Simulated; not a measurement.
# NaCoZr2F11, a composed functional: a self-consistent calculation at fixed positions

Program: an electronic-structure code (development build), plane waves with its own PAW datasets. The cell is disordered. It was generated, and needn't be a real material.

## Input

Lengths are in Å, energies in eV and positions fractional. Keys for the starting density, mixing and convergence are left out.

```yaml
crystal:
  lattice:
    - [6.340187, -0.265114, -1.276891]
    - [0.661526, 6.075265, -0.107263]
    - [0.429075, -0.390085, 5.341605]
  atoms:
    - { symbol: Na, position: [0.768721, 0.377432, 0.247424] }
    - { symbol: Co, position: [0.780427, 0.854272, 0.094335] }
    - { symbol: Zr, position: [0.526026, 0.144711, 0.68849] }
    - { symbol: Zr, position: [0.230737, 0.604961, 0.924352] }
    - { symbol: F, position: [0.691565, 0.766336, 0.482377] }
    - { symbol: F, position: [0.173007, 0.412157, 0.341965] }
    - { symbol: F, position: [0.043243, 0.890381, 0.428397] }
    - { symbol: F, position: [0.221957, 0.045263, 0.947518] }
    - { symbol: F, position: [0.102097, 0.110916, 0.238266] }
    - { symbol: F, position: [0.433262, 0.850128, 0.300433] }
    - { symbol: F, position: [0.949449, 0.137621, 0.851301] }
    - { symbol: F, position: [0.912492, 0.855744, 0.708008] }
    - { symbol: F, position: [0.862917, 0.425299, 0.794347] }
    - { symbol: F, position: [0.077936, 0.186499, 0.572871] }
    - { symbol: F, position: [0.616185, 0.586575, 0.712715] }
kpoints:
  mp_grid: { grid: [3, 3, 4], shift: [0.0, 0.0, 0.0] }
magnetization:
  spin_polarized: false
scf:
  occupations: { method: gaussian, width: 0.2995 }
  lower_state_search: "off"
hamiltonian:
  pseudopotentials: { kind: paw }
  xc: { exchange: rpbe, correlation: lyp }
basis:
  ecutwfc: 420
```

## Result

- Free energy: -23900.4420 eV per cell, -1593.3628 eV per atom (its zero depends on the PAW datasets)
- Energy extrapolated to zero smearing: -23900.0487 eV per cell
- Valence electrons: 127
- k-points at the start of the run: 19
- Spin: not polarised

Electrons near each atom are the smooth valence density's integral over a sphere (radii in Å: Na 1.40, Co 1.39, Zr 1.40, F 0.96). The spheres may overlap, only waves up to 11 Å⁻¹ are summed, and the values aren't ionic charges.

| Atom | Electrons |
|---|---|
| Na 1 | 8.18 |
| Co 2 | 15.84 |
| Zr 3 | 9.46 |
| Zr 4 | 9.36 |
| F 5 | 6.62 |
| F 6 | 6.59 |
| F 7 | 6.58 |
| F 8 | 6.61 |
| F 9 | 6.54 |
| F 10 | 6.61 |
| F 11 | 6.59 |
| F 12 | 6.59 |
| F 13 | 6.62 |
| F 14 | 6.57 |
| F 15 | 6.61 |

Long-wave Fourier components of the smooth valence density, as its integral over the cell times exp(-iG·r), in electrons:

| h k l | d, Å | Re | Im |
|---|---|---|---|
| 1 0 0 | 6.418 | 20.3 | 12.5 |
| 0 1 0 | 6.081 | 16.8 | 6.13 |
| 0 0 1 | 5.323 | 2.63 | 3.33 |
| 1 1 0 | 4.553 | -5.42 | -10.8 |
| 1 0 -1 | 4.338 | 7.02 | 2.84 |
| 1 -1 0 | 4.288 | 22.1 | 7.74 |
| 0 1 -1 | 4.160 | -5.11 | 8.22 |
| 1 0 1 | 3.892 | 0.11 | 0.21 |
| 0 1 1 | 3.866 | 8.79 | -1.02 |
| 1 1 -1 | 3.713 | 6.93 | 0.43 |
| 1 -1 -1 | 3.375 | -11.4 | 3.91 |
| 1 -1 1 | 3.305 | 4.64 | 2.64 |
| 1 1 1 | 3.252 | -0.73 | 12.3 |
| 2 0 0 | 3.209 | -11.3 | -7.59 |

This state isn't known to be the ground state.
